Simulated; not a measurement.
# F8Na2Au2, a composed functional: a self-consistent calculation at fixed positions

Program: an electronic-structure code (development build), plane waves with its own PAW datasets. The cell is a known structure type with other elements put in, at an estimated volume, with no exact symmetry. It was generated, and needn't be a real material.

## Input

Lengths are in Å, energies in eV and positions fractional. Keys for the starting density, mixing and convergence are left out.

```yaml
crystal:
  lattice:
    - [-0.13947254, 5.74245986, -0.06499269]
    - [5.5965756, -0.13947254, -0.01772776]
    - [2.74503779, 2.86193486, -5.36160569]
  atoms:
    - { symbol: F, position: [0.80418, 0.318039, 0.713057] }
    - { symbol: F, position: [0.330248, 0.467908, 0.731534] }
    - { symbol: F, position: [0.452945, 0.940068, 0.728861] }
    - { symbol: F, position: [0.950599, 0.799411, 0.73092] }
    - { symbol: F, position: [0.674624, 0.526064, 0.310981] }
    - { symbol: F, position: [0.1929, 0.674344, 0.266968] }
    - { symbol: F, position: [0.04823, 0.207515, 0.255132] }
    - { symbol: F, position: [0.542496, 0.02665, 0.286792] }
    - { symbol: Na, position: [0.251079, 0.228625, 0.498121] }
    - { symbol: Na, position: [0.757835, 0.746205, 0.493984] }
    - { symbol: Au, position: [0.507147, 0.999967, 0.983569] }
    - { symbol: Au, position: [0.996176, 0.499481, 0.995145] }
kpoints:
  mp_grid: { grid: [4, 4, 4], shift: [0.0, 0.0, 0.0] }
magnetization:
  spin_polarized: false
scf:
  occupations: { method: tetrahedron }
  lower_state_search: "off"
hamiltonian:
  pseudopotentials: { kind: paw }
  xc: { exchange: { rpbe: 0.77, rpw86: 0.23 }, correlation: lyp }
basis:
  ecutwfc: 420
```

## Result

- Free energy: -35810.3708 eV per cell, -2984.1976 eV per atom (its zero depends on the PAW datasets)
- Valence electrons: 112
- k-points at the start of the run: 36
- Spin: not polarised

Electrons near each atom are the smooth valence density's integral over a sphere (radii in Å: F 0.96, Na 1.40, Au 1.40). The spheres may overlap, only waves up to 11 Å⁻¹ are summed, and the values aren't ionic charges.

| Atom | Electrons |
|---|---|
| F 1 | 6.68 |
| F 2 | 6.63 |
| F 3 | 6.65 |
| F 4 | 6.67 |
| F 5 | 6.61 |
| F 6 | 6.65 |
| F 7 | 6.66 |
| F 8 | 6.61 |
| Na 9 | 8.30 |
| Na 10 | 8.38 |
| Au 11 | 17.78 |
| Au 12 | 17.70 |

Long-wave Fourier components of the smooth valence density, as the integral over the cell of the density times exp(-iG·r), in electrons:

| h k l | d, Å | Re | Im |
|---|---|---|---|
| 0 0 1 | 5.319 | 6.88 | 1.99 |
| 1 0 1 | 5.098 | 0.58 | -3.26 |
| 1 0 0 | 5.001 | -1.43 | 1.08 |
| 0 1 1 | 4.964 | -1.25 | 0.85 |
| 0 1 0 | 4.935 | -1.45 | 0.89 |
| 1 -1 0 | 4.106 | -23.6 | -0.05 |
| 1 1 1 | 3.909 | -21.9 | 2.03 |
| 1 -1 1 | 3.268 | -34.4 | 2.00 |
| 1 -1 -1 | 3.233 | -38.2 | 4.43 |
| 1 1 2 | 3.181 | -36.6 | -6.25 |
| 1 1 0 | 3.119 | -35.7 | -1.32 |
| 1 0 2 | 3.048 | -1.26 | -2.57 |
| 0 1 2 | 3.004 | -0.67 | -0.41 |
| 1 0 -1 | 2.986 | 2.52 | -0.02 |

This state isn't known to be the ground state.
